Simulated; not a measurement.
# As4KClO6, PBE: a self-consistent calculation at fixed positions

Program: an electronic-structure code (development build), plane waves with its own PAW datasets. The cell is strained, with displaced atoms. It was generated, and needn't be a real material.

## Input

Lengths are in Å, energies in eV and positions fractional. Keys for the starting density, mixing and convergence are left out.

```yaml
crystal:
  lattice:
    - [5.029764, 0.105711, -0.021986]
    - [-2.423334, 4.597626, 0.075517]
    - [-0.037227, 0.126155, 8.576717]
  atoms:
    - { symbol: As, position: [0.344428, 0.656744, 0.294573] }
    - { symbol: As, position: [0.671154, 0.313006, 0.311983] }
    - { symbol: As, position: [0.384728, 0.7055, 0.698075] }
    - { symbol: As, position: [0.646092, 0.314317, 0.694069] }
    - { symbol: K, position: [0.010824, 0.01984, 0.995404] }
    - { symbol: Cl, position: [0.037108, 0.010479, 0.480378] }
    - { symbol: O, position: [0.495756, 0.508806, 0.160169] }
    - { symbol: O, position: [0.001515, 0.49286, 0.18463] }
    - { symbol: O, position: [0.522536, 0.960473, 0.179161] }
    - { symbol: O, position: [0.472709, 0.518201, 0.830722] }
    - { symbol: O, position: [0.510831, 0.010616, 0.811491] }
    - { symbol: O, position: [0.042159, 0.539155, 0.84234] }
kpoints:
  mp_grid: { grid: [4, 4, 2], shift: [0.5, 0.5, 0.0] }
magnetization:
  spin_polarized: false
scf:
  occupations: { method: fermi_dirac }
  lower_state_search: "off"
hamiltonian:
  pseudopotentials: { kind: paw }
  xc: pbe
basis:
  ecutwfc: 420
```

## Result

- Free energy: -25443.5851 eV per cell, -2120.2988 eV per atom (its zero depends on the PAW datasets)
- Energy extrapolated to zero smearing: -25443.5850 eV per cell
- Valence electrons: 112
- k-points at the start of the run: 16
- Spin: not polarised

Electrons near each atom are the smooth valence density's integral over a sphere (radii in Å: As 1.40, K 1.40, Cl 1.28, O 0.95). The spheres may overlap, only waves up to 11 Å⁻¹ are summed, and the values aren't ionic charges.

| Atom | Electrons |
|---|---|
| As 1 | 15.51 |
| As 2 | 14.20 |
| As 3 | 15.46 |
| As 4 | 14.47 |
| K 5 | 7.82 |
| Cl 6 | 6.15 |
| O 7 | 5.69 |
| O 8 | 5.73 |
| O 9 | 5.74 |
| O 10 | 5.77 |
| O 11 | 5.88 |
| O 12 | 5.52 |

Long-wave Fourier components of the smooth valence density, as its integral over the cell times exp(-iG·r), in electrons:

| h k l | d, Å | Re | Im |
|---|---|---|---|
| 0 0 1 | 8.574 | -0.54 | -0.77 |
| 0 1 0 | 4.646 | -18.4 | 1.26 |
| 1 0 0 | 4.499 | -27.7 | -0.92 |
| 1 -1 0 | 4.347 | -21.7 | 5.99 |
| 0 0 2 | 4.287 | -42.7 | 1.64 |
| 0 1 1 | 4.135 | 0.31 | 5.58 |
| 0 1 -1 | 4.036 | 2.86 | -0.75 |
| 1 0 1 | 3.993 | 6.99 | -6.49 |
| 1 0 -1 | 3.975 | 5.48 | 2.60 |
| 1 -1 -1 | 3.912 | 2.93 | 3.14 |
| 1 -1 1 | 3.844 | 7.78 | 3.86 |
| 0 1 2 | 3.197 | 26.9 | -4.27 |
| 1 0 2 | 3.112 | 34.5 | 3.88 |
| 0 1 -2 | 3.106 | 22.8 | -2.20 |

This state isn't known to be the ground state.
